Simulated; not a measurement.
# Os4Se8, r2SCAN: a self-consistent calculation at fixed positions

Program: an electronic-structure code (development build), plane waves with its own PAW datasets. The cell is strained, with displaced atoms. It was generated, and needn't be a real material.

## Input

Lengths are in Å, energies in eV and positions fractional. Keys for the starting density, mixing and convergence are left out.

```yaml
crystal:
  lattice:
    - [5.864895, 0.044762, 0.013708]
    - [0.044762, 5.850799, -0.017593]
    - [0.013708, -0.017593, 5.958657]
  atoms:
    - { symbol: Os, position: [0.993247, 0.02334, 0.9893] }
    - { symbol: Os, position: [0.505385, 0.970569, 0.49804] }
    - { symbol: Os, position: [0.481299, 0.513064, 0.990467] }
    - { symbol: Os, position: [0.008379, 0.544259, 0.506699] }
    - { symbol: Se, position: [0.320238, 0.404853, 0.386281] }
    - { symbol: Se, position: [0.084837, 0.634325, 0.883067] }
    - { symbol: Se, position: [0.875696, 0.12347, 0.630834] }
    - { symbol: Se, position: [0.638594, 0.881463, 0.113251] }
    - { symbol: Se, position: [0.645991, 0.616357, 0.633078] }
    - { symbol: Se, position: [0.877497, 0.367964, 0.125196] }
    - { symbol: Se, position: [0.122745, 0.932074, 0.377808] }
    - { symbol: Se, position: [0.372782, 0.115158, 0.921725] }
kpoints:
  mp_grid: { grid: [3, 3, 3], shift: [0.0, 0.0, 0.5] }
magnetization:
  spin_polarized: false
scf:
  occupations: { method: cold, width: 0.0253 }
  lower_state_search: "off"
hamiltonian:
  pseudopotentials: { kind: paw }
  xc: r2scan
basis:
  ecutwfc: 500
```

## Result

- Free energy: -89413.7942 eV per cell, -7451.1495 eV per atom (its zero depends on the PAW datasets)
- Energy extrapolated to zero smearing: -89413.7942 eV per cell
- Valence electrons: 192
- k-points at the start of the run: 14
- Spin: not polarised

Electrons near each atom are the smooth valence density's integral over a sphere (radii in Å: Os 1.40, Se 1.40). The spheres may overlap, only waves up to 11 Å⁻¹ are summed, and the values aren't ionic charges.

| Atom | Electrons |
|---|---|
| Os 1 | 15.57 |
| Os 2 | 15.04 |
| Os 3 | 15.06 |
| Os 4 | 15.55 |
| Se 5 | 15.59 |
| Se 6 | 15.49 |
| Se 7 | 15.43 |
| Se 8 | 15.50 |
| Se 9 | 15.60 |
| Se 10 | 15.44 |
| Se 11 | 15.48 |
| Se 12 | 15.45 |

Long-wave Fourier components of the smooth valence density, as the integral over the cell of the density times exp(-iG·r), in electrons:

| h k l | d, Å | Re | Im |
|---|---|---|---|
| 0 0 1 | 5.958 | 3.60 | 0.86 |
| 1 0 0 | 5.864 | 8.86 | 0.53 |
| 0 1 0 | 5.850 | 2.89 | 3.20 |
| 1 0 1 | 4.189 | -9.22 | 3.25 |
| 0 1 -1 | 4.187 | 6.96 | -1.46 |
| 1 1 0 | 4.174 | -4.96 | -2.67 |
| 1 0 -1 | 4.170 | 3.70 | 1.45 |
| 0 1 1 | 4.162 | -1.67 | -7.94 |
| 1 -1 0 | 4.110 | 3.62 | 6.34 |
| 1 1 -1 | 3.420 | 7.32 | -2.88 |
| 1 1 1 | 3.417 | 4.85 | 2.71 |
| 1 -1 1 | 3.395 | 10.3 | -2.49 |
| 1 -1 -1 | 3.372 | -0.26 | -3.00 |
| 0 0 2 | 2.979 | 44.8 | 0.06 |

This state isn't known to be the ground state.
